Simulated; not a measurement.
# Fe2F6, PBE: a self-consistent calculation at fixed positions

Program: an electronic-structure code (development build), plane waves with its own PAW datasets. The cell is a known structure type with other elements put in, at an estimated volume. It was generated, and needn't be a real material.

## Input

Lengths are in Å, energies in eV and positions fractional. Keys for the starting density, mixing and convergence are left out.

```yaml
crystal:
  lattice:
    - [3.87523549, 0.0, 0.0]
    - [0.0, 3.87523549, 0.0]
    - [0.0, 0.0, 7.75047099]
  atoms:
    - { symbol: Fe, position: [0.0, 0.0, 0.0], spin: 5.0 }
    - { symbol: Fe, position: [0.0, 0.0, 0.5], spin: 5.0 }
    - { symbol: F, position: [0.5, 0.0, 0.0] }
    - { symbol: F, position: [0.5, 0.0, 0.5] }
    - { symbol: F, position: [0.0, 0.5, 0.0] }
    - { symbol: F, position: [0.0, 0.5, 0.5] }
    - { symbol: F, position: [0.0, 0.0, 0.25] }
    - { symbol: F, position: [0.0, 0.0, 0.75] }
kpoints:
  mp_grid: { grid: [5, 5, 3], shift: [0.0, 0.0, 0.0] }
magnetization:
  spin_polarized: true
scf:
  occupations: { method: fermi_dirac, width: 0.0159 }
hamiltonian:
  pseudopotentials: { kind: paw }
  xc: pbe
basis:
  ecutwfc: 420
```

## Result

- Free energy: -13811.6733 eV per cell, -1726.4592 eV per atom (its zero depends on the PAW datasets)
- Energy extrapolated to zero smearing: -13811.6732 eV per cell
- Valence electrons: 74
- k-points at the start of the run: 38 (the crystal's symmetry wasn't imposed)
- Spin: collinear
- Total spin moment of the cell: about 0.0 μB

Electrons near each atom are the smooth valence density's integral over a sphere (radii in Å: Fe 1.40, F 0.96). The spheres may overlap, only waves up to 11 Å⁻¹ are summed, and the values aren't ionic charges. The spin moments are the program's own, from other spheres that don't overlap.

| Atom | Electrons | Spin moment, μB |
|---|---|---|
| Fe 1 | 15.93 | -3.90 |
| Fe 2 | 15.93 | 3.90 |
| F 3 | 6.73 | -0.20 |
| F 4 | 6.73 | 0.20 |
| F 5 | 6.73 | -0.20 |
| F 6 | 6.73 | 0.20 |
| F 7 | 6.72 | 0.00 |
| F 8 | 6.72 | 0.00 |

Long-wave Fourier components of the smooth valence density, as its integral over the cell times exp(-iG·r), in electrons:

| h k l | d, Å | Re | Im |
|---|---|---|---|
| 0 0 2 | 3.875 | 36.9 | 0.00 |
| 0 1 0 | 3.875 | 36.9 | 0.00 |
| 1 0 0 | 3.875 | 36.9 | 0.00 |
| 0 1 2 | 2.740 | 10.7 | 0.00 |
| 0 1 -2 | 2.740 | 10.7 | 0.00 |
| 1 0 2 | 2.740 | 10.7 | 0.00 |
| 1 0 -2 | 2.740 | 10.7 | 0.00 |
| 1 1 0 | 2.740 | 10.7 | 0.00 |
| 1 -1 0 | 2.740 | 10.7 | 0.00 |
| 1 1 2 | 2.237 | -8.28 | 0.00 |
| 1 1 -2 | 2.237 | -8.28 | 0.00 |
| 1 -1 2 | 2.237 | -8.28 | 0.00 |
| 1 -1 -2 | 2.237 | -8.28 | 0.00 |
| 0 0 4 | 1.938 | 39.4 | 0.00 |

This state isn't known to be the ground state.
